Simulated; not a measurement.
# Ba2Mg2F8, PBE: a self-consistent calculation at fixed positions

Program: an electronic-structure code (development build), plane waves with its own PAW datasets. The cell is strained, with displaced atoms. It was generated, and needn't be a real material.

## Input

Lengths are in Å, energies in eV and positions fractional. Keys for the starting density, mixing and convergence are left out.

```yaml
crystal:
  lattice:
    - [4.144744, 0.006045, -0.057]
    - [2.061745, -7.322511, 0.093621]
    - [0.080406, 0.097985, -5.77346]
  atoms:
    - { symbol: Ba, position: [0.822177, 0.313672, 0.46431] }
    - { symbol: Ba, position: [0.126415, 0.714449, 0.955676] }
    - { symbol: Mg, position: [0.456064, 0.147959, 0.990638] }
    - { symbol: Mg, position: [0.569953, 0.82219, 0.489559] }
    - { symbol: F, position: [0.265662, 0.40263, 0.195841] }
    - { symbol: F, position: [0.705308, 0.588446, 0.688524] }
    - { symbol: F, position: [0.359709, 0.339206, 0.719447] }
    - { symbol: F, position: [0.697071, 0.680189, 0.242482] }
    - { symbol: F, position: [0.470356, 0.05431, 0.343285] }
    - { symbol: F, position: [0.566624, 0.938072, 0.823249] }
    - { symbol: F, position: [0.903342, 0.157324, 0.005715] }
    - { symbol: F, position: [0.107365, 0.819958, 0.481987] }
kpoints:
  mp_grid: { grid: [5, 3, 3], shift: [0.5, 0.0, 0.5] }
magnetization:
  spin_polarized: false
scf:
  occupations: { method: fermi_dirac }
  lower_state_search: "off"
hamiltonian:
  pseudopotentials: { kind: paw }
  xc: pbe
basis:
  ecutwfc: 420
```

## Result

- Free energy: -22234.4761 eV per cell, -1852.8730 eV per atom (its zero depends on the PAW datasets)
- Energy extrapolated to zero smearing: -22234.4761 eV per cell
- Valence electrons: 96
- k-points at the start of the run: 23
- Spin: not polarised

Electrons near each atom are the smooth valence density's integral over a sphere (radii in Å: Ba 1.40, Mg 1.40, F 0.96). The spheres may overlap, only waves up to 11 Å⁻¹ are summed, and the values aren't ionic charges.

| Atom | Electrons |
|---|---|
| Ba 1 | 7.44 |
| Ba 2 | 7.36 |
| Mg 3 | 9.88 |
| Mg 4 | 10.30 |
| F 5 | 6.72 |
| F 6 | 6.75 |
| F 7 | 6.74 |
| F 8 | 6.79 |
| F 9 | 6.74 |
| F 10 | 6.79 |
| F 11 | 6.74 |
| F 12 | 6.74 |

Long-wave Fourier components of the smooth valence density, as its integral over the cell times exp(-iG·r), in electrons:

| h k l | d, Å | Re | Im |
|---|---|---|---|
| 0 1 0 | 7.322 | 5.92 | 2.11 |
| 0 0 1 | 5.769 | -2.12 | -0.58 |
| 0 1 -1 | 4.608 | 4.16 | -12.3 |
| 0 1 1 | 4.460 | 2.29 | -13.8 |
| 1 0 0 | 3.989 | -18.8 | 4.09 |
| 1 1 0 | 3.985 | -18.2 | 2.88 |
| 0 2 0 | 3.661 | -13.5 | 0.69 |
| 1 0 1 | 3.337 | 0.61 | -8.86 |
| 1 1 1 | 3.306 | -0.91 | 15.3 |
| 1 1 -1 | 3.252 | 0.91 | 10.2 |
| 1 0 -1 | 3.228 | 4.71 | -2.65 |
| 1 -1 0 | 3.162 | -0.80 | -0.68 |
| 1 2 0 | 3.155 | 5.52 | -0.87 |
| 0 2 -1 | 3.139 | 6.51 | -22.0 |

This state isn't known to be the ground state.
